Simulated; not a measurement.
# CoN6C6H3, r2SCAN: a self-consistent calculation at fixed positions

Program: an electronic-structure code (development build), plane waves with its own PAW datasets. The cell is strained, with displaced atoms. It was generated, and needn't be a real material.

## Input

Lengths are in Å, energies in eV and positions fractional. Keys for the starting density, mixing and convergence are left out.

```yaml
crystal:
  lattice:
    - [6.462318, 0.020629, 0.029094]
    - [-3.213293, 5.614597, -0.029763]
    - [0.025949, -0.015671, 5.755034]
  atoms:
    - { symbol: Co, position: [0.003767, 0.993246, 0.000128] }
    - { symbol: "N", position: [0.356822, 0.988249, 0.328894] }
    - { symbol: "N", position: [0.997931, 0.377929, 0.316947] }
    - { symbol: "N", position: [0.617307, 0.608775, 0.316926] }
    - { symbol: "N", position: [0.996512, 0.627502, 0.678822] }
    - { symbol: "N", position: [0.603596, 0.99296, 0.70581] }
    - { symbol: "N", position: [0.384516, 0.39801, 0.691508] }
    - { symbol: C, position: [0.220316, 0.971351, 0.179054] }
    - { symbol: C, position: [0.988995, 0.234962, 0.200864] }
    - { symbol: C, position: [0.756434, 0.750728, 0.191258] }
    - { symbol: C, position: [0.997134, 0.756382, 0.804823] }
    - { symbol: C, position: [0.748155, 0.999527, 0.791716] }
    - { symbol: C, position: [0.22808, 0.246712, 0.786001] }
    - { symbol: H, position: [0.512744, 0.997789, 0.511801] }
    - { symbol: H, position: [0.989671, 0.511489, 0.508917] }
    - { symbol: H, position: [0.520962, 0.503076, 0.505768] }
kpoints:
  mp_grid: { grid: [3, 3, 3], shift: [0.0, 0.5, 0.5] }
magnetization:
  spin_polarized: false
scf:
  occupations: { method: gaussian, width: 0.2703 }
  lower_state_search: "off"
hamiltonian:
  pseudopotentials: { kind: paw }
  xc: r2scan
basis:
  ecutwfc: 500
```

## Result

- Free energy: -8991.1300 eV per cell, -561.9456 eV per atom (its zero depends on the PAW datasets)
- Energy extrapolated to zero smearing: -8991.1300 eV per cell
- Valence electrons: 74
- k-points at the start of the run: 14
- Spin: not polarised

Electrons near each atom are the smooth valence density's integral over a sphere (radii in Å: Co 1.39, N 1.02, C 1.06, H 0.66). The spheres may overlap, only waves up to 11 Å⁻¹ are summed, and the values aren't ionic charges.

| Atom | Electrons |
|---|---|
| Co 1 | 18.00 |
| N 2 | 5.25 |
| N 3 | 5.48 |
| N 4 | 5.39 |
| N 5 | 5.59 |
| N 6 | 5.70 |
| N 7 | 5.43 |
| C 8 | 4.52 |
| C 9 | 4.77 |
| C 10 | 4.55 |
| C 11 | 4.89 |
| C 12 | 5.04 |
| C 13 | 4.64 |
| H 14 | 0.61 |
| H 15 | 0.68 |
| H 16 | 0.67 |

Long-wave Fourier components of the smooth valence density, as the integral over the cell of the density times exp(-iG·r), in electrons:

| h k l | d, Å | Re | Im |
|---|---|---|---|
| 0 0 1 | 5.755 | 8.98 | 0.78 |
| 0 1 0 | 5.625 | 17.3 | 2.08 |
| 1 0 0 | 5.619 | 18.4 | -0.45 |
| 1 -1 0 | 5.588 | 17.6 | -1.34 |
| 0 1 -1 | 4.034 | 18.8 | 0.32 |
| 1 0 1 | 4.031 | 18.0 | -1.19 |
| 1 -1 1 | 4.030 | 17.2 | -0.71 |
| 0 1 1 | 4.011 | 18.6 | 1.18 |
| 1 0 -1 | 4.010 | 17.9 | 1.50 |
| 1 -1 -1 | 3.988 | 18.6 | -0.40 |
| 1 1 0 | 3.252 | 0.25 | -0.76 |
| 1 -2 0 | 3.234 | -4.20 | -1.34 |
| 2 -1 0 | 3.231 | -1.13 | -1.97 |
| 0 0 2 | 2.877 | -9.77 | 0.01 |

This state isn't known to be the ground state. Spin polarisation was switched off, and a magnetic state may lie much lower.
